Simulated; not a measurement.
# La2Fe2O2P2, r2SCAN with spin-orbit coupling: a self-consistent calculation at fixed positions

Program: an electronic-structure code (development build), plane waves with its own PAW datasets. The cell is a known structure type with other elements put in, at an estimated volume. It was generated, and needn't be a real material.

## Input

Lengths are in Å, energies in eV and positions fractional. Keys for the starting density, mixing and convergence are left out.

```yaml
crystal:
  lattice:
    - [4.107696, 0.0, 0.0]
    - [0.0, 4.107696, 0.0]
    - [0.0, 0.0, 8.223311]
  atoms:
    - { symbol: La, position: [0.25, 0.25, 0.1531] }
    - { symbol: La, position: [0.75, 0.75, 0.8469] }
    - { symbol: Fe, position: [0.75, 0.25, 0.5], spin: 4, spin_axis: [0.0, 0.0, 1.0] }
    - { symbol: Fe, position: [0.25, 0.75, 0.5], spin: -4, spin_axis: [0.0, 0.0, 1.0] }
    - { symbol: O, position: [0.75, 0.25, 0.0] }
    - { symbol: O, position: [0.25, 0.75, 0.0] }
    - { symbol: P, position: [0.25, 0.25, 0.626] }
    - { symbol: P, position: [0.75, 0.75, 0.374] }
kpoints:
  mp_grid: { grid: [5, 5, 3], shift: [0.5, 0.5, 0.5] }
magnetization:
  noncollinear: true
  spin_orbit: true
scf:
  occupations: { method: fermi_dirac }
hamiltonian:
  pseudopotentials: { kind: paw_fr }
  xc: r2scan
basis:
  ecutwfc: 500
```

## Result

- Free energy: -24136.4886 eV per cell, -3017.0611 eV per atom (its zero depends on the PAW datasets)
- Energy extrapolated to zero smearing: -24136.4357 eV per cell
- Valence electrons: 76
- k-points at the start of the run: 15
- Spin: spinor wavefunctions
- Total spin moment of the cell: about (0.0, 0.0, 0.0) μB

Electrons near each atom are the smooth valence density's integral over a sphere (radii in Å: La 1.40, Fe 1.40, O 0.95, P 1.39). The spheres may overlap, only waves up to 11 Å⁻¹ are summed, and the values aren't ionic charges. The spin moments are the program's own, under a smooth weight round each atom that overlaps its neighbours', so an atom can show some of a neighbour's spin and they needn't add up to the total.

| Atom | Electrons | Spin moment (x, y, z), μB |
|---|---|---|
| La 1 | 8.21 | 0.00, 0.00, 0.00 |
| La 2 | 8.21 | 0.00, 0.00, 0.00 |
| Fe 3 | 15.93 | 0.00, 0.00, 2.13 |
| Fe 4 | 15.93 | 0.00, 0.00, -2.13 |
| O 5 | 5.72 | 0.00, 0.00, -0.01 |
| O 6 | 5.72 | 0.00, 0.00, 0.01 |
| P 7 | 4.87 | 0.00, 0.00, 0.00 |
| P 8 | 4.87 | 0.00, 0.00, 0.00 |

Long-wave Fourier components of the smooth valence density, as its integral over the cell times exp(-iG·r), in electrons:

| h k l | d, Å | Re | Im |
|---|---|---|---|
| 0 0 1 | 8.223 | -14.1 | 0.00 |
| 0 0 2 | 4.112 | 32.7 | 0.00 |
| 0 1 1 | 3.675 | -5.13 | 0.00 |
| 0 1 -1 | 3.675 | 5.13 | 0.00 |
| 1 0 1 | 3.675 | -5.13 | 0.00 |
| 1 0 -1 | 3.675 | 5.13 | 0.00 |
| 0 1 2 | 2.906 | -10.5 | 0.00 |
| 0 1 -2 | 2.906 | 10.5 | 0.00 |
| 1 0 2 | 2.906 | -10.5 | 0.00 |
| 1 0 -2 | 2.906 | 10.5 | 0.00 |
| 1 1 0 | 2.905 | 20.4 | 0.00 |
| 1 -1 0 | 2.905 | -20.4 | 0.00 |
| 0 0 3 | 2.741 | -17.6 | 0.00 |
| 1 1 1 | 2.739 | -14.9 | 0.00 |

This state isn't known to be the ground state.
